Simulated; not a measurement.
# P4Cu2Y2, r2SCAN: a self-consistent calculation at fixed positions

Program: an electronic-structure code (development build), plane waves with its own PAW datasets. The cell matches entry 1531280 of the Crystallography Open Database, at 1.019 times its volume per atom.

## Input

Lengths are in Å, energies in eV and positions fractional. Keys for the starting density, mixing and convergence are left out.

```yaml
crystal:
  lattice:
    - [2.661375, 2.690107, 0.0]
    - [2.661375, -2.690107, 0.0]
    - [0.0, 0.0, -9.753767]
  atoms:
    - { symbol: P, position: [0.25, 0.25, 0.0] }
    - { symbol: P, position: [0.75, 0.75, 0.0] }
    - { symbol: Cu, position: [0.25, 0.25, 0.5] }
    - { symbol: Cu, position: [0.75, 0.75, 0.5] }
    - { symbol: "Y", position: [0.25, 0.75, 0.76584] }
    - { symbol: "Y", position: [0.75, 0.25, 0.23416] }
    - { symbol: P, position: [0.25, 0.75, 0.3414] }
    - { symbol: P, position: [0.75, 0.25, 0.6586] }
kpoints:
  mp_grid: { grid: [5, 5, 2], shift: [0.0, 0.0, 0.0] }
magnetization:
  spin_polarized: false
scf:
  occupations: { method: cold, width: 0.0269 }
  lower_state_search: "off"
hamiltonian:
  pseudopotentials: { kind: paw }
  xc: r2scan
basis:
  ecutwfc: 500
```

## Result

- Free energy: -24026.2862 eV per cell, -3003.2858 eV per atom (its zero depends on the PAW datasets)
- Energy extrapolated to zero smearing: -24026.2861 eV per cell
- Valence electrons: 80
- k-points at the start of the run: 18
- Spin: not polarised

Electrons near each atom are the smooth valence density's integral over a sphere (radii in Å: P 1.39, Cu 1.40, Y 1.40). The spheres may overlap, only waves up to 11 Å⁻¹ are summed, and the values aren't ionic charges.

| Atom | Electrons |
|---|---|
| P 1 | 4.42 |
| P 2 | 4.42 |
| Cu 3 | 18.82 |
| Cu 4 | 18.82 |
| Y 5 | 8.92 |
| Y 6 | 8.92 |
| P 7 | 4.73 |
| P 8 | 4.73 |

Long-wave Fourier components of the smooth valence density, as its integral over the cell times exp(-iG·r), in electrons:

| h k l | d, Å | Re | Im |
|---|---|---|---|
| 0 0 1 | 9.754 | -30.7 | 0.00 |
| 0 0 2 | 4.877 | 22.4 | 0.00 |
| 0 1 1 | 3.528 | -8.15 | 0.00 |
| 0 1 -1 | 3.528 | 8.15 | 0.00 |
| 1 0 1 | 3.528 | 8.15 | 0.00 |
| 1 0 -1 | 3.528 | -8.15 | 0.00 |
| 0 0 3 | 3.251 | -25.4 | 0.00 |
| 0 1 2 | 2.990 | -5.32 | 0.00 |
| 0 1 -2 | 2.990 | 5.32 | 0.00 |
| 1 0 2 | 2.990 | 5.32 | 0.00 |
| 1 0 -2 | 2.990 | -5.32 | 0.00 |
| 1 -1 0 | 2.690 | 18.5 | 0.00 |
| 1 1 0 | 2.661 | -18.5 | 0.00 |
| 1 -1 1 | 2.593 | -24.2 | 0.00 |

This state isn't known to be the ground state.
